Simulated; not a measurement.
# Li2O2Cl2, a composed functional: a self-consistent calculation at fixed positions

Program: an electronic-structure code (development build), plane waves with its own PAW datasets. The cell is a known structure type with other elements put in, at an estimated volume. It was generated, and needn't be a real material.

## Input

Lengths are in Å, energies in eV and positions fractional. Keys for the starting density, mixing and convergence are left out.

```yaml
crystal:
  lattice:
    - [3.619019, 0.0, 0.0]
    - [0.0, 3.619019, 0.0]
    - [0.0, 0.0, 6.81243]
  atoms:
    - { symbol: Li, position: [0.0, 0.5, 0.16] }
    - { symbol: Li, position: [0.5, 0.0, 0.84] }
    - { symbol: O, position: [0.0, 0.0, 0.0] }
    - { symbol: O, position: [0.5, 0.5, 0.0] }
    - { symbol: Cl, position: [0.0, 0.5, 0.64] }
    - { symbol: Cl, position: [0.5, 0.0, 0.36] }
kpoints:
  mp_grid: { grid: [5, 5, 3], shift: [0.5, 0.5, 0.5] }
magnetization:
  spin_polarized: false
scf:
  occupations: { method: fermi_dirac }
  lower_state_search: "off"
hamiltonian:
  pseudopotentials: { kind: paw }
  xc: { exchange: { rpbe: 0.75, rpw86: 0.25 }, correlation: lyp }
basis:
  ecutwfc: 420
```

## Result

- Free energy: -3725.6501 eV per cell, -620.9417 eV per atom (its zero depends on the PAW datasets)
- Energy extrapolated to zero smearing: -3725.4974 eV per cell
- Valence electrons: 32
- k-points at the start of the run: 12
- Spin: not polarised

Electrons near each atom are the smooth valence density's integral over a sphere (radii in Å: Li 1.40, O 0.95, Cl 1.28). The spheres may overlap, only waves up to 11 Å⁻¹ are summed, and the values aren't ionic charges.

| Atom | Electrons |
|---|---|
| Li 1 | 2.91 |
| Li 2 | 2.91 |
| O 3 | 5.30 |
| O 4 | 5.30 |
| Cl 5 | 5.99 |
| Cl 6 | 5.99 |

Long-wave Fourier components of the smooth valence density, as its integral over the cell times exp(-iG·r), in electrons:

| h k l | d, Å | Re | Im |
|---|---|---|---|
| 0 0 1 | 6.812 | 6.35 | 0.00 |
| 0 0 2 | 3.406 | 6.27 | 0.00 |
| 0 1 1 | 3.196 | 0.00 | -2.65 |
| 0 1 -1 | 3.196 | 0.00 | 2.65 |
| 1 0 1 | 3.196 | 0.00 | 2.65 |
| 1 0 -1 | 3.196 | 0.00 | -2.65 |
| 1 1 0 | 2.559 | -0.84 | 0.00 |
| 1 -1 0 | 2.559 | -0.84 | 0.00 |
| 0 1 2 | 2.480 | 0.00 | 7.98 |
| 0 1 -2 | 2.480 | 0.00 | -7.98 |
| 1 0 2 | 2.480 | 0.00 | -7.98 |
| 1 0 -2 | 2.480 | 0.00 | 7.98 |
| 1 1 1 | 2.396 | 8.38 | 0.00 |
| 1 1 -1 | 2.396 | 8.38 | 0.00 |

This state isn't known to be the ground state.
